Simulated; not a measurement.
# Lu2, PBE with spin-orbit coupling: a self-consistent calculation at fixed positions

Program: an electronic-structure code (development build), plane waves with its own PAW datasets. The cell is strained, with displaced atoms. It was generated, and needn't be a real material.

## Input

Lengths are in Å, energies in eV and positions fractional. Keys for the starting density, mixing and convergence are left out.

```yaml
crystal:
  lattice:
    - [1.769392, 3.094266, -0.003788]
    - [-1.747331, 3.081529, -0.000884]
    - [-0.004607, -0.004279, 5.77307]
  atoms:
    - { symbol: Lu, position: [0.327139, 0.332967, 0.234753] }
    - { symbol: Lu, position: [0.724872, 0.552046, 0.733292] }
kpoints:
  mp_grid: { grid: [6, 6, 3], shift: [0.0, 0.5, 0.0] }
magnetization:
  noncollinear: true
  spin_orbit: true
scf:
  occupations: { method: fermi_dirac }
hamiltonian:
  pseudopotentials: { kind: paw_fr }
  xc: pbe
basis:
  ecutwfc: 420
```

## Result

- Free energy: -29499.0631 eV per cell, -14749.5315 eV per atom (its zero depends on the PAW datasets)
- Energy extrapolated to zero smearing: -29498.9988 eV per cell
- Valence electrons: 50
- k-points at the start of the run: 54
- Spin: spinor wavefunctions, with every site's spin moment under 0.01 μB

Electrons near each atom are the smooth valence density's integral over a sphere (radii in Å: Lu 1.40). The spheres may overlap, only waves up to 11 Å⁻¹ are summed, and the values aren't ionic charges.

| Atom | Electrons |
|---|---|
| Lu 1 | 22.77 |
| Lu 2 | 22.77 |

Long-wave Fourier components of the smooth valence density, as its integral over the cell times exp(-iG·r), in electrons:

| h k l | d, Å | Re | Im |
|---|---|---|---|
| 0 0 1 | 5.773 | -0.20 | -0.02 |
| 1 1 0 | 3.088 | -12.2 | -2.45 |
| 1 0 0 | 3.065 | -10.8 | 1.78 |
| 0 1 0 | 3.046 | -24.9 | -9.41 |
| 0 0 2 | 2.886 | -32.7 | -6.66 |
| 1 1 -1 | 2.724 | -29.9 | -2.92 |
| 1 1 1 | 2.721 | 28.8 | 8.85 |
| 1 0 -1 | 2.710 | 29.5 | -7.96 |
| 1 0 1 | 2.705 | -30.3 | 1.91 |
| 0 1 1 | 2.695 | -18.1 | -9.00 |
| 0 1 -1 | 2.694 | 19.7 | 5.27 |
| 1 1 -2 | 2.110 | 9.81 | -0.03 |
| 1 1 2 | 2.107 | 8.62 | 3.63 |
| 1 0 -2 | 2.104 | 7.65 | -2.92 |

This state isn't known to be the ground state.
